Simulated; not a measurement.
# Nd4Pd4Sn3In, a composed functional: a self-consistent calculation at fixed positions

Program: an electronic-structure code (development build), plane waves with its own PAW datasets. The cell is a crystal's, with a point defect. It was generated, and needn't be a real material.

## Input

Lengths are in Å, energies in eV and positions fractional. Keys for the starting density, mixing and convergence are left out.

```yaml
crystal:
  lattice:
    - [6.387953, 0.001473, -0.0007]
    - [0.001463, 6.334787, 0.001514]
    - [-2.554477, 0.001142, 7.246174]
  atoms:
    - { symbol: Nd, position: [0.32401, 0.154676, 0.115276] }
    - { symbol: Nd, position: [0.179989, 0.637619, 0.392294] }
    - { symbol: Nd, position: [0.699849, 0.85432, 0.897581] }
    - { symbol: Nd, position: [0.7947, 0.383339, 0.598496] }
    - { symbol: Pd, position: [0.897772, 0.102776, 0.3115] }
    - { symbol: Pd, position: [0.570578, 0.595682, 0.175277] }
    - { symbol: Pd, position: [0.081673, 0.89984, 0.696531] }
    - { symbol: Pd, position: [0.426184, 0.394356, 0.80117] }
    - { symbol: Sn, position: [0.32025, 0.12359, 0.533174] }
    - { symbol: Sn, position: [0.193546, 0.638201, 0.93822] }
    - { symbol: Sn, position: [0.677788, 0.865513, 0.464338] }
    - { symbol: In, position: [0.821465, 0.363579, 0.047302] }
kpoints:
  mp_grid: { grid: [3, 3, 3], shift: [0.0, 0.5, 0.5] }
magnetization:
  spin_polarized: false
scf:
  occupations: { method: cold, width: 0.0116 }
  lower_state_search: "off"
hamiltonian:
  pseudopotentials: { kind: paw }
  xc: { exchange: { pbe: 0.86, rpw86: 0.14 }, correlation: lda }
basis:
  ecutwfc: 420
```

## Result

- Free energy: -81679.5278 eV per cell, -6806.6273 eV per atom (its zero depends on the PAW datasets)
- Energy extrapolated to zero smearing: -81679.5276 eV per cell
- Valence electrons: 183
- k-points at the start of the run: 14
- Spin: not polarised

Electrons near each atom are the smooth valence density's integral over a sphere (radii in Å: Nd 1.40, Pd 1.40, Sn 1.40, In 1.40). The spheres may overlap, only waves up to 11 Å⁻¹ are summed, and the values aren't ionic charges.

| Atom | Electrons |
|---|---|
| Nd 1 | 11.53 |
| Nd 2 | 11.53 |
| Nd 3 | 11.53 |
| Nd 4 | 11.54 |
| Pd 5 | 17.44 |
| Pd 6 | 17.47 |
| Pd 7 | 17.50 |
| Pd 8 | 17.45 |
| Sn 9 | 12.50 |
| Sn 10 | 12.62 |
| Sn 11 | 12.51 |
| In 12 | 11.76 |

Long-wave Fourier components of the smooth valence density, as its integral over the cell times exp(-iG·r), in electrons:

| h k l | d, Å | Re | Im |
|---|---|---|---|
| 0 0 1 | 7.246 | -1.27 | 1.09 |
| 0 1 0 | 6.335 | -1.11 | 0.94 |
| 1 0 0 | 6.024 | -4.04 | 1.46 |
| 1 0 -1 | 5.647 | -30.0 | -1.64 |
| 0 1 1 | 4.770 | -29.7 | 0.08 |
| 0 1 -1 | 4.768 | -21.7 | 1.88 |
| 1 1 0 | 4.367 | 21.5 | 3.56 |
| 1 -1 0 | 4.364 | 19.7 | -2.03 |
| 1 1 -1 | 4.216 | 25.2 | -0.99 |
| 1 -1 -1 | 4.215 | -23.6 | -0.21 |
| 1 0 1 | 4.021 | 3.27 | 0.18 |
| 1 0 -2 | 3.695 | -3.74 | -2.19 |
| 0 0 2 | 3.623 | 0.31 | 0.24 |
| 1 1 1 | 3.396 | -17.0 | 1.40 |

This state isn't known to be the ground state.
